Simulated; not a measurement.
# F2O2Cl2Pb4, r2SCAN: a self-consistent calculation at fixed positions

Program: an electronic-structure code (development build), plane waves with its own PAW datasets. The cell matches entry 1529571 of the Crystallography Open Database, at 1.010 times its volume per atom.

## Input

Lengths are in Å, energies in eV and positions fractional. Keys for the starting density, mixing and convergence are left out.

```yaml
crystal:
  lattice:
    - [-5.7715831, 0.0, 0.0]
    - [0.0, -2.87314887, 6.29173899]
    - [0.0, 2.87314887, 6.29173899]
  atoms:
    - { symbol: F, position: [0.5, 0.25, 0.25] }
    - { symbol: F, position: [0.5, 0.75, 0.75] }
    - { symbol: O, position: [0.0, 0.25, 0.25] }
    - { symbol: O, position: [0.0, 0.75, 0.75] }
    - { symbol: Cl, position: [0.7773, 0.25, 0.75] }
    - { symbol: Cl, position: [0.2227, 0.75, 0.25] }
    - { symbol: Pb, position: [0.77954, 0.89651, 0.39651] }
    - { symbol: Pb, position: [0.22046, 0.39651, 0.89651] }
    - { symbol: Pb, position: [0.77954, 0.60349, 0.10349] }
    - { symbol: Pb, position: [0.22046, 0.10349, 0.60349] }
kpoints:
  mp_grid: { grid: [3, 4, 4], shift: [0.5, 0.5, 0.5] }
magnetization:
  spin_polarized: false
scf:
  occupations: { method: methfessel_paxton, width: 0.0116 }
  lower_state_search: "off"
hamiltonian:
  pseudopotentials: { kind: paw }
  xc: r2scan
basis:
  ecutwfc: 500
```

## Result

- Free energy: -52613.8506 eV per cell, -5261.3851 eV per atom (its zero depends on the PAW datasets)
- Energy extrapolated to zero smearing: -52613.8506 eV per cell
- Valence electrons: 96
- k-points at the start of the run: 12
- Spin: not polarised

Electrons near each atom are the smooth valence density's integral over a sphere (radii in Å: F 0.96, O 0.95, Cl 1.28, Pb 1.40). The spheres may overlap, only waves up to 11 Å⁻¹ are summed, and the values aren't ionic charges.

| Atom | Electrons |
|---|---|
| F 1 | 6.71 |
| F 2 | 6.71 |
| O 3 | 5.67 |
| O 4 | 5.67 |
| Cl 5 | 6.20 |
| Cl 6 | 6.20 |
| Pb 7 | 11.84 |
| Pb 8 | 11.84 |
| Pb 9 | 11.84 |
| Pb 10 | 11.84 |

Long-wave Fourier components of the smooth valence density, as its integral over the cell times exp(-iG·r), in electrons:

| h k l | d, Å | Re | Im |
|---|---|---|---|
| 0 1 1 | 6.292 | -25.0 | 0.00 |
| 1 0 0 | 5.772 | 8.40 | 0.00 |
| 1 1 1 | 4.253 | 1.67 | 0.00 |
| 1 -1 -1 | 4.253 | 1.67 | 0.00 |
| 1 0 1 | 3.874 | 12.8 | 0.00 |
| 1 0 -1 | 3.874 | -12.8 | 0.00 |
| 1 1 0 | 3.874 | -12.8 | 0.00 |
| 1 -1 0 | 3.874 | 12.8 | 0.00 |
| 0 2 2 | 3.146 | 1.28 | 0.00 |
| 1 2 1 | 2.922 | 33.1 | 0.00 |
| 1 -2 -1 | 2.922 | -33.1 | 0.00 |
| 1 1 2 | 2.922 | -33.1 | 0.00 |
| 1 -1 -2 | 2.922 | 33.1 | 0.00 |
| 2 0 0 | 2.886 | -13.4 | 0.00 |

This state isn't known to be the ground state.
